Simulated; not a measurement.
# N5Ce4BGa, PBE: a self-consistent calculation at fixed positions

Program: an electronic-structure code (development build), plane waves with its own PAW datasets. The cell is a crystal's, with a point defect. It was generated, and needn't be a real material.

## Input

Lengths are in Å, energies in eV and positions fractional. Keys for the starting density, mixing and convergence are left out.

```yaml
crystal:
  lattice:
    - [0.113427, 3.510131, 0.087806]
    - [6.076636, -1.55854, -0.050709]
    - [-0.340633, 1.570943, -7.23969]
  atoms:
    - { symbol: "N", position: [0.289172, 0.187941, 0.590902] }
    - { symbol: "N", position: [0.661458, 0.795426, 0.400675] }
    - { symbol: Ce, position: [0.683366, 0.277117, 0.899548] }
    - { symbol: Ce, position: [0.292116, 0.737746, 0.145267] }
    - { symbol: "N", position: [0.977659, 0.020899, 0.997858] }
    - { symbol: Ce, position: [0.027255, 0.836054, 0.671739] }
    - { symbol: Ce, position: [0.950459, 0.184453, 0.360367] }
    - { symbol: B, position: [0.415442, 0.468674, 0.613053] }
    - { symbol: Ga, position: [0.588012, 0.557975, 0.392332] }
    - { symbol: "N", position: [0.574074, 0.393016, 0.196406] }
    - { symbol: "N", position: [0.313156, 0.527484, 0.792961] }
kpoints:
  mp_grid: { grid: [5, 3, 3], shift: [0.5, 0.5, 0.5] }
magnetization:
  spin_polarized: false
scf:
  occupations: { method: fermi_dirac }
  lower_state_search: "off"
hamiltonian:
  pseudopotentials: { kind: paw }
  xc: pbe
basis:
  ecutwfc: 420
```

## Result

- Free energy: -32166.3479 eV per cell, -2924.2134 eV per atom (its zero depends on the PAW datasets)
- Energy extrapolated to zero smearing: -32166.0799 eV per cell
- Valence electrons: 89
- k-points at the start of the run: 23
- Spin: not polarised

Electrons near each atom are the smooth valence density's integral over a sphere (radii in Å: N 1.02, Ce 1.40, B 1.15, Ga 1.40). The spheres may overlap, only waves up to 11 Å⁻¹ are summed, and the values aren't ionic charges.

| Atom | Electrons |
|---|---|
| N 1 | 4.92 |
| N 2 | 5.43 |
| Ce 3 | 9.51 |
| Ce 4 | 9.44 |
| N 5 | 4.72 |
| Ce 6 | 9.47 |
| Ce 7 | 9.54 |
| B 8 | 4.16 |
| Ga 9 | 15.24 |
| N 10 | 5.07 |
| N 11 | 5.12 |

Long-wave Fourier components of the smooth valence density, as its integral over the cell times exp(-iG·r), in electrons:

| h k l | d, Å | Re | Im |
|---|---|---|---|
| 0 0 1 | 7.277 | -8.56 | -6.78 |
| 0 1 0 | 6.116 | -7.63 | 0.68 |
| 0 1 -1 | 4.804 | 0.59 | -9.32 |
| 0 1 1 | 4.569 | 7.29 | 1.10 |
| 0 0 2 | 3.639 | -1.16 | 8.72 |
| 1 0 0 | 3.379 | -6.54 | 3.04 |
| 1 0 1 | 3.287 | 11.1 | 4.69 |
| 1 -1 0 | 3.253 | 15.3 | -0.23 |
| 1 -1 1 | 3.208 | -10.1 | -3.61 |
| 0 1 -2 | 3.200 | -0.60 | 4.72 |
| 0 1 2 | 3.059 | 10.9 | -10.8 |
| 0 2 0 | 3.058 | -4.35 | -3.27 |
| 1 0 -1 | 2.882 | -3.13 | -9.15 |
| 0 2 -1 | 2.872 | 3.82 | 4.77 |

This state isn't known to be the ground state.
